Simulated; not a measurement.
# Ni4W, PBE: a self-consistent calculation at fixed positions

Program: an electronic-structure code (development build), plane waves with its own PAW datasets. The cell is disordered. It was generated, and needn't be a real material.

## Input

Lengths are in Å, energies in eV and positions fractional. Keys for the starting density, mixing and convergence are left out.

```yaml
crystal:
  lattice:
    - [3.798239, -0.053808, 0.11524]
    - [0.59433, 3.906132, 0.416942]
    - [0.101203, 0.038985, 4.424983]
  atoms:
    - { symbol: Ni, position: [0.808185, 0.84497, 0.45091] }
    - { symbol: Ni, position: [0.706583, 0.337755, 0.671627] }
    - { symbol: Ni, position: [0.255457, 0.139182, 0.487767] }
    - { symbol: Ni, position: [0.485833, 0.973579, 0.031749] }
    - { symbol: W, position: [0.09051, 0.534278, 0.022993] }
kpoints:
  mp_grid: { grid: [5, 5, 4], shift: [0.5, 0.0, 0.0] }
magnetization:
  spin_polarized: false
scf:
  occupations: { method: gaussian, width: 0.0555 }
  lower_state_search: "off"
hamiltonian:
  pseudopotentials: { kind: paw }
  xc: pbe
basis:
  ecutwfc: 420
```

## Result

- Free energy: -33740.3639 eV per cell, -6748.0728 eV per atom (its zero depends on the PAW datasets)
- Energy extrapolated to zero smearing: -33740.3586 eV per cell
- Valence electrons: 86
- k-points at the start of the run: 51
- Spin: not polarised

Electrons near each atom are the smooth valence density's integral over a sphere (radii in Å: Ni 1.38, W 1.40). The spheres may overlap, only waves up to 11 Å⁻¹ are summed, and the values aren't ionic charges.

| Atom | Electrons |
|---|---|
| Ni 1 | 18.17 |
| Ni 2 | 18.21 |
| Ni 3 | 18.17 |
| Ni 4 | 18.09 |
| W 5 | 12.28 |

Long-wave Fourier components of the smooth valence density, as the integral over the cell of the density times exp(-iG·r), in electrons:

| h k l | d, Å | Re | Im |
|---|---|---|---|
| 0 0 1 | 4.393 | -12.6 | 3.26 |
| 0 1 0 | 3.910 | 16.1 | -7.49 |
| 1 0 0 | 3.761 | -6.45 | 7.17 |
| 0 1 1 | 3.096 | 7.04 | -2.02 |
| 1 1 0 | 2.912 | -23.3 | 0.59 |
| 1 0 1 | 2.911 | -19.1 | -12.3 |
| 1 0 -1 | 2.805 | -0.40 | -6.56 |
| 0 1 -1 | 2.772 | -18.8 | 19.0 |
| 1 1 1 | 2.562 | 0.53 | 17.0 |
| 1 -1 0 | 2.546 | -4.92 | -11.6 |
| 1 1 -1 | 2.311 | -9.53 | -15.2 |
| 1 -1 -1 | 2.249 | -39.0 | 19.5 |
| 0 0 2 | 2.196 | 28.8 | -6.74 |
| 1 -1 1 | 2.159 | -22.2 | 3.32 |

This state isn't known to be the ground state. Spin polarisation was switched off, and a magnetic state may lie much lower.
